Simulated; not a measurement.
# Zr4S4I4, a composed functional: a self-consistent calculation at fixed positions

Program: an electronic-structure code (development build), plane waves with its own PAW datasets. The cell is a known structure type with other elements put in, then strained and with its atoms displaced. It was generated, and needn't be a real material.

## Input

Lengths are in Å, energies in eV and positions fractional. Keys for the starting density, mixing and convergence are left out.

```yaml
crystal:
  lattice:
    - [-0.066847, 5.175427, 5.109463]
    - [5.138722, -0.015635, 5.058252]
    - [5.124324, 5.109817, -0.001237]
  atoms:
    - { symbol: Zr, position: [0.388349, 0.407619, 0.411346] }
    - { symbol: Zr, position: [0.780069, 0.422762, 0.400249] }
    - { symbol: Zr, position: [0.401617, 0.395601, 0.792524] }
    - { symbol: Zr, position: [0.40419, 0.775817, 0.421422] }
    - { symbol: S, position: [0.602963, 0.633969, 0.634867] }
    - { symbol: S, position: [0.121102, 0.632403, 0.629373] }
    - { symbol: S, position: [0.631132, 0.621676, 0.120169] }
    - { symbol: S, position: [0.620759, 0.120436, 0.634822] }
    - { symbol: I, position: [0.116401, 0.130874, 0.1284] }
    - { symbol: I, position: [0.623862, 0.127969, 0.125859] }
    - { symbol: I, position: [0.145221, 0.108985, 0.61999] }
    - { symbol: I, position: [0.118812, 0.597337, 0.132374] }
kpoints:
  mp_grid: { grid: [3, 3, 3], shift: [0.5, 0.0, 0.5] }
magnetization:
  spin_polarized: false
scf:
  occupations: { method: gaussian, width: 0.1186 }
  lower_state_search: "off"
hamiltonian:
  pseudopotentials: { kind: paw }
  xc:
    exchange: { pbe: { weight: 1.0, kappa: 0.768, mu: 0.1752 } }
    correlation: pbesol
basis:
  ecutwfc: 420
```

## Result

- Free energy: -50166.6526 eV per cell, -4180.5544 eV per atom (its zero depends on the PAW datasets)
- Energy extrapolated to zero smearing: -50166.6125 eV per cell
- Valence electrons: 140
- k-points at the start of the run: 14
- Spin: not polarised

Electrons near each atom are the smooth valence density's integral over a sphere (radii in Å: Zr 1.40, S 1.32, I 1.40). The spheres may overlap, only waves up to 11 Å⁻¹ are summed, and the values aren't ionic charges.

| Atom | Electrons |
|---|---|
| Zr 1 | 10.68 |
| Zr 2 | 10.79 |
| Zr 3 | 10.86 |
| Zr 4 | 11.00 |
| S 5 | 5.90 |
| S 6 | 5.80 |
| S 7 | 5.71 |
| S 8 | 5.69 |
| I 9 | 15.24 |
| I 10 | 15.24 |
| I 11 | 15.27 |
| I 12 | 15.32 |

Long-wave Fourier components of the smooth valence density, as its integral over the cell times exp(-iG·r), in electrons:

| h k l | d, Å | Re | Im |
|---|---|---|---|
| 1 0 0 | 5.997 | -8.84 | -22.4 |
| 0 1 0 | 5.918 | -10.0 | -21.0 |
| 0 0 1 | 5.897 | -8.90 | -20.2 |
| 1 1 1 | 5.895 | -9.59 | 22.8 |
| 0 1 1 | 5.164 | 8.79 | -0.86 |
| 1 0 1 | 5.150 | 16.1 | -0.06 |
| 1 1 0 | 5.084 | 9.21 | 0.15 |
| 1 -1 0 | 3.675 | 4.90 | 0.10 |
| 1 0 -1 | 3.642 | 3.74 | 6.15 |
| 2 1 1 | 3.636 | 3.05 | -0.64 |
| 1 1 2 | 3.618 | 3.94 | -0.68 |
| 1 2 1 | 3.605 | 4.54 | -3.55 |
| 0 1 -1 | 3.601 | 4.64 | -6.25 |
| 1 -1 -1 | 3.134 | -10.0 | -15.6 |

This state isn't known to be the ground state.
